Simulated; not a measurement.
# Rb2O5N2, LDA: a self-consistent calculation at fixed positions

Program: an electronic-structure code (development build), plane waves with its own PAW datasets. The cell is a crystal's, with a point defect. It was generated, and needn't be a real material.

## Input

Lengths are in Å, energies in eV and positions fractional. Keys for the starting density, mixing and convergence are left out.

```yaml
crystal:
  lattice:
    - [5.80506, -3.3e-05, -1.1e-05]
    - [-3.1e-05, 5.307184, -1.0e-06]
    - [-9.0e-06, -1.0e-06, 4.914871]
  atoms:
    - { symbol: Rb, position: [0.004682, 0.50338, 0.602068] }
    - { symbol: Rb, position: [0.492426, 0.997049, 0.405813] }
    - { symbol: O, position: [0.498152, 0.49724, 0.747276] }
    - { symbol: O, position: [0.193654, 0.001371, 0.873768] }
    - { symbol: O, position: [0.809191, 0.996173, 0.873372] }
    - { symbol: O, position: [0.691826, 0.506756, 0.136359] }
    - { symbol: O, position: [0.312411, 0.500454, 0.137909] }
    - { symbol: "N", position: [0.999118, 0.998997, 0.988935] }
    - { symbol: "N", position: [0.497191, 0.496997, 0.998868] }
kpoints:
  mp_grid: { grid: [3, 4, 4], shift: [0.5, 0.5, 0.5] }
magnetization:
  spin_polarized: false
scf:
  occupations: { method: cold, width: 0.0474 }
  lower_state_search: "off"
hamiltonian:
  pseudopotentials: { kind: paw }
  xc: lda
basis:
  ecutwfc: 420
```

## Result

- Free energy: -9861.1929 eV per cell, -1095.6881 eV per atom (its zero depends on the PAW datasets)
- Energy extrapolated to zero smearing: -9861.1929 eV per cell
- Valence electrons: 58
- k-points at the start of the run: 24
- Spin: not polarised

Electrons near each atom are the smooth valence density's integral over a sphere (radii in Å: Rb 1.40, O 0.95, N 1.02). The spheres may overlap, only waves up to 11 Å⁻¹ are summed, and the values aren't ionic charges.

| Atom | Electrons |
|---|---|
| Rb 1 | 7.44 |
| Rb 2 | 7.44 |
| O 3 | 5.97 |
| O 4 | 5.89 |
| O 5 | 5.93 |
| O 6 | 5.82 |
| O 7 | 5.90 |
| N 8 | 6.00 |
| N 9 | 6.52 |

Long-wave Fourier components of the smooth valence density, as its integral over the cell times exp(-iG·r), in electrons:

| h k l | d, Å | Re | Im |
|---|---|---|---|
| 1 0 0 | 5.805 | -5.56 | -0.62 |
| 0 1 0 | 5.307 | -5.33 | 0.46 |
| 0 0 1 | 4.915 | 12.1 | 5.33 |
| 1 -1 0 | 3.917 | 8.96 | -0.20 |
| 1 1 0 | 3.917 | 8.27 | 0.07 |
| 1 0 -1 | 3.751 | 0.51 | -6.20 |
| 1 0 1 | 3.751 | 0.61 | 6.87 |
| 0 1 -1 | 3.606 | 0.42 | -3.66 |
| 0 1 1 | 3.606 | 0.79 | 3.65 |
| 1 -1 -1 | 3.063 | 17.4 | -4.06 |
| 1 -1 1 | 3.063 | 17.4 | 4.07 |
| 1 1 -1 | 3.063 | 17.5 | -4.04 |
| 1 1 1 | 3.063 | 16.5 | 4.19 |
| 2 0 0 | 2.902 | 5.17 | 0.65 |

This state isn't known to be the ground state.
